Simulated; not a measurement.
# Ge3ErRh2NCa3, a composed functional: a self-consistent calculation at fixed positions

Program: an electronic-structure code (development build), plane waves with its own PAW datasets. The cell is a stack of two films. It was generated, and needn't be a real material.

## Input

Lengths are in Å, energies in eV and positions fractional. Keys for the starting density, mixing and convergence are left out.

```yaml
crystal:
  lattice:
    - [4.445386, -0.009719, 0.049888]
    - [-0.009719, 4.549541, -0.044207]
    - [0.120822, -0.107063, 11.317094]
  atoms:
    - { symbol: Ge, position: [0.898578, 0.485387, 0.26035] }
    - { symbol: Ge, position: [0.94208, 0.450922, 0.045132] }
    - { symbol: Er, position: [0.431475, 0.040009, 0.154732] }
    - { symbol: Rh, position: [0.369118, 0.450906, 0.368082] }
    - { symbol: Rh, position: [0.882408, 0.989114, 0.349842] }
    - { symbol: "N", position: [0.151233, 0.338551, 0.56943] }
    - { symbol: Ge, position: [0.691283, 0.878428, 0.840078] }
    - { symbol: Ca, position: [0.089505, 0.901357, 0.572398] }
    - { symbol: Ca, position: [0.141098, 0.430485, 0.844085] }
    - { symbol: Ca, position: [0.651078, 0.408049, 0.59537] }
kpoints:
  mp_grid: { grid: [4, 4, 2], shift: [0.5, 0.0, 0.0] }
magnetization:
  spin_polarized: false
scf:
  occupations: { method: fermi_dirac, width: 0.011 }
  lower_state_search: "off"
hamiltonian:
  pseudopotentials: { kind: paw }
  xc: { exchange: { slater: 0.1, pbe: 0.9 }, correlation: lda }
basis:
  ecutwfc: 420
```

## Result

- Free energy: -43849.0882 eV per cell, -4384.9088 eV per atom (its zero depends on the PAW datasets)
- Energy extrapolated to zero smearing: -43849.0790 eV per cell
- Valence electrons: 133
- k-points at the start of the run: 16
- Spin: not polarised

Electrons near each atom are the smooth valence density's integral over a sphere (radii in Å: Ge 1.40, Er 1.40, Rh 1.40, N 1.02, Ca 1.40). The spheres may overlap, only waves up to 11 Å⁻¹ are summed, and the values aren't ionic charges.

| Atom | Electrons |
|---|---|
| Ge 1 | 13.23 |
| Ge 2 | 12.98 |
| Er 3 | 19.97 |
| Rh 4 | 16.11 |
| Rh 5 | 16.21 |
| N 6 | 4.83 |
| Ge 7 | 12.73 |
| Ca 8 | 8.87 |
| Ca 9 | 8.60 |
| Ca 10 | 8.72 |

Long-wave Fourier components of the smooth valence density, as its integral over the cell times exp(-iG·r), in electrons:

| h k l | d, Å | Re | Im |
|---|---|---|---|
| 0 0 1 | 11.313 | -4.89 | -29.3 |
| 0 0 2 | 5.657 | -12.0 | 7.42 |
| 0 1 0 | 4.549 | -5.62 | -10.9 |
| 1 0 0 | 4.445 | 9.90 | 6.42 |
| 0 1 -1 | 4.249 | 13.2 | 3.11 |
| 0 1 1 | 4.193 | -6.94 | 0.72 |
| 1 0 1 | 4.168 | -5.40 | 6.60 |
| 1 0 -1 | 4.106 | -0.35 | 3.87 |
| 0 0 3 | 3.771 | -3.01 | 7.20 |
| 0 1 -2 | 3.578 | 1.91 | 2.62 |
| 1 0 2 | 3.533 | -1.92 | 0.13 |
| 0 1 2 | 3.512 | -17.3 | -9.67 |
| 1 0 -2 | 3.458 | 15.4 | -14.1 |
| 1 -1 0 | 3.185 | -5.29 | 4.19 |

This state isn't known to be the ground state.
